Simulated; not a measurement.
# GeBaAg2Se4, PBE: a self-consistent calculation at fixed positions

Program: an electronic-structure code (development build), plane waves with its own PAW datasets. The cell is strained, with displaced atoms. It was generated, and needn't be a real material.

## Input

Lengths are in Å, energies in eV and positions fractional. Keys for the starting density, mixing and convergence are left out.

```yaml
crystal:
  lattice:
    - [-3.603984, 3.672446, 4.091467]
    - [3.515639, -3.725729, 4.062805]
    - [3.559861, 3.682851, -4.138358]
  atoms:
    - { symbol: Ge, position: [0.504437, 0.493567, 0.990668] }
    - { symbol: Ba, position: [0.985648, 0.006992, 0.009196] }
    - { symbol: Ag, position: [0.709056, 0.215267, 0.50911] }
    - { symbol: Ag, position: [0.283652, 0.808911, 0.492751] }
    - { symbol: Se, position: [0.86368, 0.872702, 0.372195] }
    - { symbol: Se, position: [0.460022, 0.467844, 0.601083] }
    - { symbol: Se, position: [0.141815, 0.532687, 0.999744] }
    - { symbol: Se, position: [0.540135, 0.168629, 0.011829] }
kpoints:
  mp_grid: { grid: [4, 4, 4], shift: [0.5, 0.0, 0.5] }
magnetization:
  spin_polarized: false
scf:
  occupations: { method: fermi_dirac }
  lower_state_search: "off"
hamiltonian:
  pseudopotentials: { kind: paw }
  xc: pbe
basis:
  ecutwfc: 420
```

## Result

- Free energy: -47307.4662 eV per cell, -5913.4333 eV per atom (its zero depends on the PAW datasets)
- Energy extrapolated to zero smearing: -47307.4637 eV per cell
- Valence electrons: 126
- k-points at the start of the run: 32
- Spin: not polarised

Electrons near each atom are the smooth valence density's integral over a sphere (radii in Å: Ge 1.40, Ba 1.40, Ag 1.40, Se 1.40). The spheres may overlap, only waves up to 11 Å⁻¹ are summed, and the values aren't ionic charges.

| Atom | Electrons |
|---|---|
| Ge 1 | 13.16 |
| Ba 2 | 7.34 |
| Ag 3 | 17.98 |
| Ag 4 | 17.99 |
| Se 5 | 15.09 |
| Se 6 | 15.05 |
| Se 7 | 15.04 |
| Se 8 | 15.13 |

Long-wave Fourier components of the smooth valence density, as the integral over the cell of the density times exp(-iG·r), in electrons:

| h k l | d, Å | Re | Im |
|---|---|---|---|
| 0 1 -1 | 5.497 | -27.2 | 2.79 |
| 1 0 0 | 5.426 | -22.2 | 0.47 |
| 1 0 -1 | 5.401 | -6.15 | 3.99 |
| 0 1 0 | 5.287 | -6.63 | -3.62 |
| 1 -1 0 | 5.130 | -6.70 | -2.91 |
| 0 0 1 | 5.067 | -7.29 | -2.25 |
| 1 1 -1 | 4.076 | -33.1 | 3.72 |
| 1 -1 1 | 3.677 | 6.83 | -0.07 |
| 1 -1 -1 | 3.537 | 7.57 | 1.40 |
| 1 1 -2 | 3.215 | 34.9 | 31.1 |
| 2 0 -1 | 3.202 | 32.6 | -34.1 |
| 0 2 -1 | 3.181 | 26.0 | -35.4 |
| 1 1 0 | 3.139 | 37.1 | 36.0 |
| 1 -2 1 | 3.044 | 12.8 | -21.8 |

This state isn't known to be the ground state.
